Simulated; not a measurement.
# BaSb2Ca2O8, PBE: a self-consistent calculation at fixed positions

Program: an electronic-structure code (development build), plane waves with its own PAW datasets. The cell is a known structure type with other elements put in, then strained and with its atoms displaced. It was generated, and needn't be a real material.

## Input

Lengths are in Å, energies in eV and positions fractional. Keys for the starting density, mixing and convergence are left out.

```yaml
crystal:
  lattice:
    - [5.243649, 0.033006, 0.000162]
    - [-2.59324, 4.507931, 0.062901]
    - [-2.612039, 1.607385, 8.348819]
  atoms:
    - { symbol: Ba, position: [0.005216, 0.044461, 0.9889] }
    - { symbol: Sb, position: [0.458085, 0.599984, 0.295054] }
    - { symbol: Sb, position: [0.547285, 0.465815, 0.702483] }
    - { symbol: Ca, position: [0.191969, 0.837348, 0.519573] }
    - { symbol: Ca, position: [0.798247, 0.16058, 0.506225] }
    - { symbol: O, position: [0.333102, 0.661547, 0.086157] }
    - { symbol: O, position: [0.616375, 0.329429, 0.941203] }
    - { symbol: O, position: [0.475845, 0.202507, 0.317576] }
    - { symbol: O, position: [0.765062, 0.864831, 0.339853] }
    - { symbol: O, position: [0.115518, 0.581937, 0.346197] }
    - { symbol: O, position: [0.594323, 0.823827, 0.668911] }
    - { symbol: O, position: [0.151632, 0.148914, 0.656964] }
    - { symbol: O, position: [0.886471, 0.459059, 0.676039] }
kpoints:
  mp_grid: { grid: [4, 4, 2], shift: [0.0, 0.5, 0.5] }
magnetization:
  spin_polarized: false
scf:
  occupations: { method: fermi_dirac }
  lower_state_search: "off"
hamiltonian:
  pseudopotentials: { kind: paw }
  xc: pbe
basis:
  ecutwfc: 420
```

## Result

- Free energy: -27090.1037 eV per cell, -2083.8541 eV per atom (its zero depends on the PAW datasets)
- Energy extrapolated to zero smearing: -27090.1014 eV per cell
- Valence electrons: 108
- k-points at the start of the run: 16
- Spin: not polarised

Electrons near each atom are the smooth valence density's integral over a sphere (radii in Å: Ba 1.40, Sb 1.40, Ca 1.40, O 0.95). The spheres may overlap, only waves up to 11 Å⁻¹ are summed, and the values aren't ionic charges.

| Atom | Electrons |
|---|---|
| Ba 1 | 7.28 |
| Sb 2 | 15.28 |
| Sb 3 | 14.48 |
| Ca 4 | 8.92 |
| Ca 5 | 9.52 |
| O 6 | 5.77 |
| O 7 | 5.57 |
| O 8 | 5.66 |
| O 9 | 6.09 |
| O 10 | 5.71 |
| O 11 | 6.01 |
| O 12 | 5.75 |
| O 13 | 5.75 |

Long-wave Fourier components of the smooth valence density, as its integral over the cell times exp(-iG·r), in electrons:

| h k l | d, Å | Re | Im |
|---|---|---|---|
| 0 0 1 | 8.325 | -24.3 | 1.08 |
| 1 0 0 | 4.498 | -15.6 | 2.34 |
| 1 -1 -1 | 4.451 | -8.11 | -6.98 |
| 0 1 0 | 4.429 | -11.2 | 2.99 |
| 0 1 1 | 4.291 | 11.5 | -4.57 |
| 1 0 -1 | 4.266 | 9.17 | -6.63 |
| 1 -1 0 | 4.224 | 8.18 | 5.55 |
| 0 0 2 | 4.163 | -7.69 | -2.72 |
| 1 0 1 | 3.708 | -11.1 | 1.82 |
| 1 -1 -2 | 3.682 | -19.2 | -1.22 |
| 0 1 -1 | 3.615 | -14.9 | -2.93 |
| 0 1 2 | 3.400 | 22.1 | -4.20 |
| 1 0 -2 | 3.345 | 23.5 | 0.30 |
| 1 -1 1 | 3.325 | 16.9 | 2.73 |

This state isn't known to be the ground state.
